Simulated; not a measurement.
# Cl8B8, PBE: a self-consistent calculation at fixed positions

Program: an electronic-structure code (development build), plane waves with its own PAW datasets. The cell is a slab in vacuum. It was generated, and needn't be a real material.

## Input

Lengths are in Å, energies in eV and positions fractional. Keys for the starting density, mixing and convergence are left out.

```yaml
crystal:
  lattice:
    - [5.575012, 0.0, 0.0]
    - [0.06085, 7.987834, 0.0]
    - [0.0, 0.0, 18.943548]
  atoms:
    - { symbol: Cl, position: [0.184302, 0.716561, 0.198847] }
    - { symbol: Cl, position: [0.678556, 0.511339, 0.287878] }
    - { symbol: Cl, position: [0.201963, 0.27357, 0.190318] }
    - { symbol: Cl, position: [0.682175, 0.495997, 0.099693] }
    - { symbol: Cl, position: [0.27736, 0.755622, 0.412299] }
    - { symbol: Cl, position: [0.771796, 0.99501, 0.076179] }
    - { symbol: Cl, position: [0.276228, 0.192486, 0.411516] }
    - { symbol: Cl, position: [0.79099, 0.982783, 0.308875] }
    - { symbol: B, position: [0.367018, 0.880794, 0.192413] }
    - { symbol: B, position: [0.865867, 0.485782, 0.368164] }
    - { symbol: B, position: [0.38739, 0.09334, 0.198183] }
    - { symbol: B, position: [0.915118, 0.497631, 0.02342] }
    - { symbol: B, position: [0.112064, 0.60433, 0.406354] }
    - { symbol: B, position: [0.61489, 0.985198, 0.148482] }
    - { symbol: B, position: [0.087605, 0.383745, 0.412204] }
    - { symbol: B, position: [0.609292, 0.987959, 0.239476] }
kpoints:
  mp_grid: { grid: [3, 3, 1], shift: [0.0, 0.0, 0.0] }
magnetization:
  spin_polarized: false
scf:
  occupations: { method: fermi_dirac }
  lower_state_search: "off"
hamiltonian:
  pseudopotentials: { kind: paw }
  xc: pbe
basis:
  ecutwfc: 420
```

## Result

- Free energy: -9880.8712 eV per cell, -617.5545 eV per atom (its zero depends on the PAW datasets)
- Energy extrapolated to zero smearing: -9880.7401 eV per cell
- Valence electrons: 80
- k-points at the start of the run: 5
- Spin: not polarised

Electrons near each atom are the smooth valence density's integral over a sphere (radii in Å: Cl 1.28, B 1.15). The spheres may overlap, only waves up to 11 Å⁻¹ are summed, and the values aren't ionic charges.

| Atom | Electrons |
|---|---|
| Cl 1 | 6.39 |
| Cl 2 | 6.22 |
| Cl 3 | 6.31 |
| Cl 4 | 6.17 |
| Cl 5 | 6.51 |
| Cl 6 | 6.43 |
| Cl 7 | 6.22 |
| Cl 8 | 6.41 |
| B 9 | 3.38 |
| B 10 | 2.87 |
| B 11 | 3.35 |
| B 12 | 2.12 |
| B 13 | 3.52 |
| B 14 | 3.50 |
| B 15 | 2.93 |
| B 16 | 3.52 |

Long-wave Fourier components of the smooth valence density, as the integral over the cell of the density times exp(-iG·r), in electrons:

| h k l | d, Å | Re | Im |
|---|---|---|---|
| 0 0 1 | 18.944 | 0.46 | -57.0 |
| 0 0 2 | 9.472 | -12.2 | -0.34 |
| 0 1 0 | 7.988 | 0.28 | 1.65 |
| 0 1 1 | 7.360 | 4.19 | -2.49 |
| 0 1 -1 | 7.360 | 0.90 | 1.97 |
| 0 0 3 | 6.314 | -3.20 | -13.5 |
| 0 1 2 | 6.106 | -5.19 | -6.41 |
| 0 1 -2 | 6.106 | -4.11 | 3.28 |
| 1 0 0 | 5.575 | -0.22 | -0.48 |
| 1 0 1 | 5.348 | -3.19 | 15.9 |
| 1 0 -1 | 5.348 | -2.34 | 11.4 |
| 0 1 3 | 4.954 | -5.54 | 4.51 |
| 0 1 -3 | 4.954 | -2.75 | -3.10 |
| 1 0 2 | 4.804 | 11.4 | 4.99 |

This state isn't known to be the ground state.
